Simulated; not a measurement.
# TmPb6Sr2Re, PBE: a self-consistent calculation at fixed positions

Program: an electronic-structure code (development build), plane waves with its own PAW datasets. The cell is a known structure type with other elements put in, then strained and with its atoms displaced. It was generated, and needn't be a real material.

## Input

Lengths are in Å, energies in eV and positions fractional. Keys for the starting density, mixing and convergence are left out.

```yaml
crystal:
  lattice:
    - [0.010154, 5.222418, 5.21684]
    - [5.246996, 0.005735, 5.22126]
    - [5.237826, 5.217667, 0.014905]
  atoms:
    - { symbol: Tm, position: [0.502374, 0.503398, 0.50446] }
    - { symbol: Pb, position: [0.746995, 0.246772, 0.253289] }
    - { symbol: Pb, position: [0.252454, 0.753208, 0.248069] }
    - { symbol: Pb, position: [0.251255, 0.755925, 0.748409] }
    - { symbol: Pb, position: [0.748628, 0.251136, 0.749185] }
    - { symbol: Pb, position: [0.256236, 0.247199, 0.750798] }
    - { symbol: Pb, position: [0.751725, 0.753402, 0.24707] }
    - { symbol: Sr, position: [0.250417, 0.254284, 0.249903] }
    - { symbol: Sr, position: [0.749204, 0.75561, 0.756688] }
    - { symbol: Re, position: [0.011078, 0.000658, 0.98711] }
kpoints:
  mp_grid: { grid: [3, 3, 3], shift: [0.5, 0.5, 0.5] }
magnetization:
  spin_polarized: false
scf:
  occupations: { method: fermi_dirac }
  lower_state_search: "off"
hamiltonian:
  pseudopotentials: { kind: paw }
  xc: pbe
basis:
  ecutwfc: 420
```

## Result

- Free energy: -102303.0004 eV per cell, -10230.3000 eV per atom (its zero depends on the PAW datasets)
- Energy extrapolated to zero smearing: -102302.8304 eV per cell
- Valence electrons: 142
- k-points at the start of the run: 14
- Spin: not polarised

Electrons near each atom are the smooth valence density's integral over a sphere (radii in Å: Tm 1.40, Pb 1.40, Sr 1.40, Re 1.40). The spheres may overlap, only waves up to 11 Å⁻¹ are summed, and the values aren't ionic charges.

| Atom | Electrons |
|---|---|
| Tm 1 | 21.70 |
| Pb 2 | 12.19 |
| Pb 3 | 12.22 |
| Pb 4 | 12.29 |
| Pb 5 | 12.26 |
| Pb 6 | 12.26 |
| Pb 7 | 12.23 |
| Sr 8 | 7.97 |
| Sr 9 | 7.97 |
| Re 10 | 13.99 |

Long-wave Fourier components of the smooth valence density, as its integral over the cell times exp(-iG·r), in electrons:

| h k l | d, Å | Re | Im |
|---|---|---|---|
| 1 1 1 | 6.042 | -7.95 | 1.45 |
| 0 1 0 | 6.033 | -6.45 | 0.38 |
| 1 0 0 | 6.026 | -8.82 | -0.57 |
| 0 0 1 | 6.019 | -7.50 | 1.62 |
| 0 1 1 | 5.237 | 40.0 | 1.01 |
| 1 0 1 | 5.217 | 39.9 | -0.95 |
| 1 1 0 | 5.212 | 39.9 | -1.05 |
| 1 2 1 | 3.701 | 20.9 | -2.10 |
| 1 1 2 | 3.696 | 20.8 | -1.55 |
| 1 -1 0 | 3.696 | 20.9 | -1.03 |
| 2 1 1 | 3.691 | 20.8 | -1.61 |
| 1 0 -1 | 3.687 | 20.8 | -0.87 |
| 0 1 -1 | 3.683 | 20.8 | -0.35 |
| 1 2 2 | 3.160 | -7.85 | 2.55 |

This state isn't known to be the ground state.
